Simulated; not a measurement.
# NiNEu, PBE: a self-consistent calculation at fixed positions

Program: an electronic-structure code (development build), plane waves with its own PAW datasets. The cell is a known structure type with other elements put in, at an estimated volume. It was generated, and needn't be a real material.

## Input

Lengths are in Å, energies in eV and positions fractional. Keys for the starting density, mixing and convergence are left out.

```yaml
crystal:
  lattice:
    - [2.274575, 3.939675, 0.0]
    - [-2.274575, 3.939675, 0.0]
    - [0.0, 0.0, 4.285255]
  atoms:
    - { symbol: Ni, position: [0.6667, 0.6666, 0.0] }
    - { symbol: "N", position: [0.6667, 0.6666, 0.5] }
    - { symbol: Eu, position: [0.0, 0.0, 0.5] }
kpoints:
  mp_grid: { grid: [5, 5, 4], shift: [0.0, 0.0, 0.0] }
magnetization:
  spin_polarized: false
scf:
  occupations: { method: fermi_dirac, width: 0.017 }
  lower_state_search: "off"
hamiltonian:
  pseudopotentials: { kind: paw }
  xc: pbe
basis:
  ecutwfc: 420
```

## Result

- Free energy: -14983.2480 eV per cell, -4994.4160 eV per atom (its zero depends on the PAW datasets)
- Energy extrapolated to zero smearing: -14983.2331 eV per cell
- Valence electrons: 40
- k-points at the start of the run: 27
- Spin: not polarised

Electrons near each atom are the smooth valence density's integral over a sphere (radii in Å: Ni 1.38, N 1.02, Eu 1.40). The spheres may overlap, only waves up to 11 Å⁻¹ are summed, and the values aren't ionic charges.

| Atom | Electrons |
|---|---|
| Ni 1 | 17.23 |
| N 2 | 4.59 |
| Eu 3 | 14.57 |

Long-wave Fourier components of the smooth valence density, as its integral over the cell times exp(-iG·r), in electrons:

| h k l | d, Å | Re | Im |
|---|---|---|---|
| 0 0 1 | 4.285 | -1.06 | 0.00 |
| 0 1 0 | 3.940 | 2.08 | 16.6 |
| 1 0 0 | 3.940 | 2.09 | 16.6 |
| 1 1 0 | 3.940 | 2.09 | -16.6 |
| 0 1 1 | 2.900 | -14.4 | 8.66 |
| 0 1 -1 | 2.900 | -14.4 | 8.66 |
| 1 0 1 | 2.900 | -14.4 | 8.66 |
| 1 0 -1 | 2.900 | -14.4 | 8.66 |
| 1 1 1 | 2.900 | -14.4 | -8.66 |
| 1 1 -1 | 2.900 | -14.4 | -8.66 |
| 1 2 0 | 2.275 | 21.1 | 0.01 |
| 1 -1 0 | 2.275 | 21.1 | -0.01 |
| 2 1 0 | 2.275 | 21.1 | 0.00 |
| 0 0 2 | 2.143 | 20.1 | 0.00 |

A later search on this cell and these settings reached a state 14 meV per atom lower, so the state above isn't the ground state.
